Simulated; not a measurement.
# Ba2BiNiO6, PBE with spin-orbit coupling: a self-consistent calculation at fixed positions

Program: an electronic-structure code (development build), plane waves with its own PAW datasets. The cell is a known structure type with other elements put in, at an estimated volume. It was generated, and needn't be a real material.

## Input

Lengths are in Å, energies in eV and positions fractional. Keys for the starting density, mixing and convergence are left out.

```yaml
crystal:
  lattice:
    - [0.0, 5.80958, 0.0]
    - [2.913024, -2.90479, 4.106307]
    - [2.943999, 2.90479, -4.106307]
  atoms:
    - { symbol: Ba, position: [0.2484, 0.7509, 0.2541] }
    - { symbol: Ba, position: [0.7516, 0.2491, 0.7459] }
    - { symbol: Bi, position: [0.0, 0.0, 0.0] }
    - { symbol: Ni, position: [0.5, 0.5, 0.5] }
    - { symbol: O, position: [0.2685, 0.3197, 0.7827] }
    - { symbol: O, position: [0.7315, 0.6803, 0.2173] }
    - { symbol: O, position: [0.23882, 0.24252, 0.29688] }
    - { symbol: O, position: [0.29318, 0.75748, 0.70312] }
    - { symbol: O, position: [0.76118, 0.75748, 0.70312] }
    - { symbol: O, position: [0.70682, 0.24252, 0.29688] }
kpoints:
  mp_grid: { grid: [4, 4, 4], shift: [0.0, 0.5, 0.5] }
magnetization:
  noncollinear: true
  spin_orbit: true
scf:
  occupations: { method: methfessel_paxton, width: 0.0567 }
hamiltonian:
  pseudopotentials: { kind: paw_fr }
  xc: pbe
basis:
  ecutwfc: 420
```

## Result

- Free energy: -33592.5859 eV per cell, -3359.2586 eV per atom (its zero depends on the PAW datasets)
- Energy extrapolated to zero smearing: -33592.5858 eV per cell
- Valence electrons: 89
- k-points at the start of the run: 22
- Spin: spinor wavefunctions, with every site's spin moment under 0.01 μB

Electrons near each atom are the smooth valence density's integral over a sphere (radii in Å: Ba 1.40, Bi 1.40, Ni 1.38, O 0.95). The spheres may overlap, only waves up to 11 Å⁻¹ are summed, and the values aren't ionic charges.

| Atom | Electrons |
|---|---|
| Ba 1 | 7.41 |
| Ba 2 | 7.41 |
| Bi 3 | 12.88 |
| Ni 4 | 18.46 |
| O 5 | 5.61 |
| O 6 | 5.61 |
| O 7 | 5.61 |
| O 8 | 5.61 |
| O 9 | 5.61 |
| O 10 | 5.61 |

Long-wave Fourier components of the smooth valence density, as its integral over the cell times exp(-iG·r), in electrons:

| h k l | d, Å | Re | Im |
|---|---|---|---|
| 0 0 1 | 4.777 | -9.03 | 0.00 |
| 0 1 0 | 4.760 | -8.13 | 0.00 |
| 1 0 0 | 4.743 | -7.90 | 0.00 |
| 1 -1 1 | 4.743 | -7.90 | 0.00 |
| 1 0 1 | 4.125 | 24.4 | 0.00 |
| 1 -1 0 | 4.125 | 24.4 | 0.00 |
| 0 1 -1 | 4.106 | 23.8 | 0.00 |
| 0 1 1 | 2.929 | 17.2 | 0.00 |
| 1 0 -1 | 2.914 | 19.2 | 0.00 |
| 1 -1 2 | 2.914 | 19.2 | 0.00 |
| 1 1 0 | 2.906 | 19.3 | 0.00 |
| 1 -2 1 | 2.906 | 19.3 | 0.00 |
| 2 -1 1 | 2.905 | 18.6 | 0.00 |
| 1 0 2 | 2.494 | -0.26 | 0.00 |

This state isn't known to be the ground state.
